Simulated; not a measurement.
# F3Gd, HSE06: a self-consistent calculation at fixed positions

Program: an electronic-structure code (development build), plane waves with its own PAW datasets. The cell is a known structure type with other elements put in, at an estimated volume. It was generated, and needn't be a real material.

## Input

Lengths are in Å, energies in eV and positions fractional. Keys for the starting density, mixing and convergence are left out.

```yaml
crystal:
  lattice:
    - [0.0, 3.712537, 0.0]
    - [3.712537, 0.0, 0.0]
    - [1.856268, 1.856268, -3.238743]
  atoms:
    - { symbol: F, position: [0.25, 0.75, 0.5] }
    - { symbol: F, position: [0.75, 0.25, 0.5] }
    - { symbol: Gd, position: [0.0, 0.0, 0.0], spin: 7.0 }
    - { symbol: F, position: [0.5, 0.5, 0.0] }
kpoints:
  mp_grid: { grid: [3, 3, 3], shift: [0, 0, 0] }
magnetization:
  spin_polarized: true
scf:
  occupations: { method: methfessel_paxton, width: 0.0105 }
hamiltonian:
  pseudopotentials: { kind: paw }
  xc: hse06
basis:
  ecutwfc: 420
```

## Result

The hybrid ran on the mesh above. Its free energy and density were then corrected to a 6×6×6 mesh, by adding the change that a PBE run showed between the two meshes.

- Free energy: -11766.6358 eV per cell, -2941.6589 eV per atom (its zero depends on the PAW datasets)
- Valence electrons: 39
- k-points at the start of the run: 6
- Spin: collinear
- Total spin moment of the cell: about 7.0 μB

Electrons near each atom are the smooth valence density's integral over a sphere (radii in Å: F 0.96, Gd 1.40). The spheres may overlap, only waves up to 11 Å⁻¹ are summed, and the values aren't ionic charges. The spin moments are the program's own, from other spheres that don't overlap.

| Atom | Electrons | Spin moment, μB |
|---|---|---|
| F 1 | 6.79 | 0.00 |
| F 2 | 6.79 | 0.00 |
| Gd 3 | 15.39 | 6.93 |
| F 4 | 6.77 | -0.01 |

Long-wave Fourier components of the smooth valence density, as the integral over the cell of the density times exp(-iG·r), in electrons:

| h k l | d, Å | Re | Im |
|---|---|---|---|
| 0 0 1 | 3.239 | 5.23 | 0.00 |
| 0 1 0 | 3.221 | 5.16 | 0.00 |
| 0 1 1 | 3.221 | 5.16 | 0.00 |
| 1 0 0 | 3.221 | 5.16 | 0.00 |
| 1 0 1 | 3.221 | 5.16 | 0.00 |
| 1 1 1 | 2.625 | 4.10 | 0.00 |
| 1 -1 0 | 2.625 | 4.10 | 0.00 |
| 1 1 2 | 2.039 | 19.1 | 0.00 |
| 1 -1 1 | 2.039 | 19.1 | 0.00 |
| 1 -1 -1 | 2.039 | 19.1 | 0.00 |
| 1 1 0 | 2.039 | 19.1 | 0.00 |
| 0 1 2 | 1.867 | 2.16 | 0.00 |
| 0 1 -1 | 1.867 | 2.16 | 0.00 |
| 1 0 2 | 1.867 | 2.16 | 0.00 |

This state isn't known to be the ground state. The atoms' spin moments are those before the correction to the finer mesh.
